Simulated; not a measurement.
# F6KAgCs2, PBE: a self-consistent calculation at fixed positions

Program: an electronic-structure code (development build), plane waves with its own PAW datasets. The cell is strained, with displaced atoms. It was generated, and needn't be a real material.

## Input

Lengths are in Å, energies in eV and positions fractional. Keys for the starting density, mixing and convergence are left out.

```yaml
crystal:
  lattice:
    - [-0.068728, 4.512671, 4.592148]
    - [4.542654, -0.062848, 4.586267]
    - [4.56125, 4.525386, -0.081443]
  atoms:
    - { symbol: F, position: [0.775046, 0.236814, 0.226412] }
    - { symbol: F, position: [0.231976, 0.769453, 0.229357] }
    - { symbol: F, position: [0.228297, 0.760065, 0.771772] }
    - { symbol: F, position: [0.763978, 0.228406, 0.791986] }
    - { symbol: F, position: [0.246701, 0.229591, 0.745963] }
    - { symbol: F, position: [0.78641, 0.771235, 0.207425] }
    - { symbol: K, position: [0.512354, 0.493602, 0.509397] }
    - { symbol: Ag, position: [0.018808, 0.010579, 0.988936] }
    - { symbol: Cs, position: [0.241572, 0.252902, 0.248789] }
    - { symbol: Cs, position: [0.740649, 0.753655, 0.759039] }
kpoints:
  mp_grid: { grid: [4, 4, 4], shift: [0.0, 0.0, 0.5] }
magnetization:
  spin_polarized: false
scf:
  occupations: { method: fermi_dirac }
  lower_state_search: "off"
hamiltonian:
  pseudopotentials: { kind: paw }
  xc: pbe
basis:
  ecutwfc: 420
```

## Result

- Free energy: -25324.4331 eV per cell, -2532.4433 eV per atom (its zero depends on the PAW datasets)
- Energy extrapolated to zero smearing: -25324.3058 eV per cell
- Valence electrons: 88
- k-points at the start of the run: 32
- Spin: not polarised

Electrons near each atom are the smooth valence density's integral over a sphere (radii in Å: F 0.96, K 1.40, Ag 1.40, Cs 1.40). The spheres may overlap, only waves up to 11 Å⁻¹ are summed, and the values aren't ionic charges.

| Atom | Electrons |
|---|---|
| F 1 | 6.65 |
| F 2 | 6.65 |
| F 3 | 6.65 |
| F 4 | 6.66 |
| F 5 | 6.66 |
| F 6 | 6.63 |
| K 7 | 7.94 |
| Ag 8 | 18.07 |
| Cs 9 | 6.69 |
| Cs 10 | 6.69 |

Long-wave Fourier components of the smooth valence density, as the integral over the cell of the density times exp(-iG·r), in electrons:

| h k l | d, Å | Re | Im |
|---|---|---|---|
| 0 0 1 | 5.341 | 15.4 | 1.58 |
| 1 0 0 | 5.322 | 13.8 | -1.51 |
| 0 1 0 | 5.313 | 13.4 | -1.32 |
| 1 1 1 | 5.217 | 13.4 | -1.18 |
| 1 1 0 | 4.629 | 24.3 | -1.90 |
| 0 1 1 | 4.585 | 24.3 | 1.28 |
| 1 0 1 | 4.550 | 24.7 | -0.85 |
| 1 0 -1 | 3.289 | 15.0 | 1.88 |
| 0 1 -1 | 3.272 | 15.1 | -0.31 |
| 1 -1 0 | 3.248 | 14.5 | -1.79 |
| 1 2 1 | 3.227 | 14.1 | -3.78 |
| 2 1 1 | 3.218 | 14.2 | -2.46 |
| 1 1 2 | 3.212 | 14.6 | 1.69 |
| 1 1 -1 | 2.809 | 7.37 | -1.93 |

This state isn't known to be the ground state.
